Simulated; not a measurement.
# Rb2F6Ge, PBE: a self-consistent calculation at fixed positions

Program: an electronic-structure code (development build), plane waves with its own PAW datasets. The cell matches entry 4124692 of the Crystallography Open Database, at 1.038 times its volume per atom.

## Input

Lengths are in Å, energies in eV and positions fractional. Keys for the starting density, mixing and convergence are left out.

```yaml
crystal:
  lattice:
    - [5.891977, 0.0, 0.0]
    - [-2.945989, 5.102604, 0.0]
    - [0.0, 0.0, 4.849239]
  atoms:
    - { symbol: Rb, position: [0.3333, 0.6667, 0.695] }
    - { symbol: Rb, position: [0.6667, 0.3333, 0.305] }
    - { symbol: F, position: [0.144, 0.856, 0.213] }
    - { symbol: F, position: [0.144, 0.288, 0.213] }
    - { symbol: F, position: [0.712, 0.856, 0.213] }
    - { symbol: F, position: [0.856, 0.144, 0.787] }
    - { symbol: F, position: [0.288, 0.144, 0.787] }
    - { symbol: F, position: [0.856, 0.712, 0.787] }
    - { symbol: Ge, position: [0.0, 0.0, 0.0] }
kpoints:
  mp_grid: { grid: [4, 4, 4], shift: [0.0, 0.0, 0.0] }
magnetization:
  spin_polarized: false
scf:
  occupations: { method: gaussian, width: 0.0332 }
  lower_state_search: "off"
hamiltonian:
  pseudopotentials: { kind: paw }
  xc: pbe
basis:
  ecutwfc: 420
```

## Result

- Free energy: -15687.7572 eV per cell, -1743.0841 eV per atom (its zero depends on the PAW datasets)
- Energy extrapolated to zero smearing: -15687.7572 eV per cell
- Valence electrons: 74
- k-points at the start of the run: 24
- Spin: not polarised

Electrons near each atom are the smooth valence density's integral over a sphere (radii in Å: Rb 1.40, F 0.96, Ge 1.40). The spheres may overlap, only waves up to 11 Å⁻¹ are summed, and the values aren't ionic charges.

| Atom | Electrons |
|---|---|
| Rb 1 | 7.47 |
| Rb 2 | 7.47 |
| F 3 | 6.75 |
| F 4 | 6.75 |
| F 5 | 6.75 |
| F 6 | 6.75 |
| F 7 | 6.75 |
| F 8 | 6.75 |
| Ge 9 | 15.44 |

Long-wave Fourier components of the smooth valence density, as its integral over the cell times exp(-iG·r), in electrons:

| h k l | d, Å | Re | Im |
|---|---|---|---|
| 0 1 0 | 5.103 | 18.1 | 0.00 |
| 1 0 0 | 5.103 | 18.1 | 0.00 |
| 1 -1 0 | 5.103 | 18.1 | 0.00 |
| 0 0 1 | 4.849 | 16.1 | 0.00 |
| 0 1 1 | 3.515 | 13.3 | 0.00 |
| 0 1 -1 | 3.515 | 15.7 | 0.00 |
| 1 0 1 | 3.515 | 15.7 | 0.00 |
| 1 0 -1 | 3.515 | 13.3 | 0.00 |
| 1 -1 1 | 3.515 | 13.3 | 0.00 |
| 1 -1 -1 | 3.515 | 15.7 | 0.00 |
| 1 1 0 | 2.946 | 8.52 | 0.00 |
| 2 -1 0 | 2.946 | 8.52 | 0.00 |
| 1 -2 0 | 2.946 | 8.52 | 0.00 |
| 0 2 0 | 2.551 | -8.22 | 0.00 |

This state isn't known to be the ground state.
